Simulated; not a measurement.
# Bi4Pb2CdS9, PBE: a self-consistent calculation at fixed positions

Program: an electronic-structure code (development build), plane waves with its own PAW datasets. The cell is strained, with displaced atoms. It was generated, and needn't be a real material.

## Input

Lengths are in Å, energies in eV and positions fractional. Keys for the starting density, mixing and convergence are left out.

```yaml
crystal:
  lattice:
    - [-0.009231, 4.018491, 0.002617]
    - [6.580543, -2.024384, -0.019238]
    - [2.636947, -0.015716, -14.962591]
  atoms:
    - { symbol: Bi, position: [0.7785, 0.498049, 0.880631] }
    - { symbol: Bi, position: [0.248409, 0.501628, 0.131021] }
    - { symbol: Bi, position: [0.342349, 0.697871, 0.566938] }
    - { symbol: Bi, position: [0.676827, 0.303969, 0.440646] }
    - { symbol: Pb, position: [0.035532, 0.092179, 0.677429] }
    - { symbol: Pb, position: [0.935588, 0.910512, 0.308582] }
    - { symbol: Cd, position: [0.994787, 0.012905, 0.997226] }
    - { symbol: S, position: [0.633342, 0.263078, 0.043916] }
    - { symbol: S, position: [0.343353, 0.732818, 0.968244] }
    - { symbol: S, position: [0.100841, 0.229073, 0.848724] }
    - { symbol: S, position: [0.877316, 0.772196, 0.153605] }
    - { symbol: S, position: [0.000227, 0.001777, 0.501111] }
    - { symbol: S, position: [0.728599, 0.403653, 0.609941] }
    - { symbol: S, position: [0.266007, 0.591357, 0.38324] }
    - { symbol: S, position: [0.405292, 0.818097, 0.725178] }
    - { symbol: S, position: [0.609976, 0.184015, 0.275661] }
kpoints:
  mp_grid: { grid: [5, 3, 2], shift: [0.0, 0.0, 0.5] }
magnetization:
  spin_polarized: false
scf:
  occupations: { method: fermi_dirac }
  lower_state_search: "off"
hamiltonian:
  pseudopotentials: { kind: paw }
  xc: pbe
basis:
  ecutwfc: 420
```

## Result

- Free energy: -89778.0251 eV per cell, -5611.1266 eV per atom (its zero depends on the PAW datasets)
- Energy extrapolated to zero smearing: -89778.0224 eV per cell
- Valence electrons: 162
- k-points at the start of the run: 15
- Spin: not polarised

Electrons near each atom are the smooth valence density's integral over a sphere (radii in Å: Bi 1.40, Pb 1.40, Cd 1.40, S 1.32). The spheres may overlap, only waves up to 11 Å⁻¹ are summed, and the values aren't ionic charges.

| Atom | Electrons |
|---|---|
| Bi 1 | 12.62 |
| Bi 2 | 12.61 |
| Bi 3 | 12.67 |
| Bi 4 | 12.69 |
| Pb 5 | 11.97 |
| Pb 6 | 11.99 |
| Cd 7 | 18.70 |
| S 8 | 5.26 |
| S 9 | 5.27 |
| S 10 | 5.32 |
| S 11 | 5.32 |
| S 12 | 5.32 |
| S 13 | 5.32 |
| S 14 | 5.27 |
| S 15 | 5.29 |
| S 16 | 5.30 |

Long-wave Fourier components of the smooth valence density, as its integral over the cell times exp(-iG·r), in electrons:

| h k l | d, Å | Re | Im |
|---|---|---|---|
| 0 0 1 | 14.955 | 4.03 | -0.88 |
| 0 0 2 | 7.478 | 22.7 | -2.26 |
| 0 1 0 | 6.473 | 5.63 | -1.85 |
| 0 1 1 | 6.363 | 3.43 | 0.19 |
| 0 1 -1 | 5.592 | -2.30 | -1.10 |
| 0 1 2 | 5.386 | 7.33 | -3.38 |
| 0 0 3 | 4.985 | 15.2 | 5.68 |
| 0 1 -2 | 4.516 | -9.91 | -2.23 |
| 0 1 3 | 4.336 | 27.1 | 1.25 |
| 1 -1 0 | 3.842 | 12.2 | 4.75 |
| 1 0 0 | 3.833 | 23.0 | 2.83 |
| 1 -1 -1 | 3.771 | 17.0 | 1.47 |
| 1 0 1 | 3.760 | 18.1 | 0.66 |
| 0 0 4 | 3.739 | -4.21 | 2.41 |

This state isn't known to be the ground state.
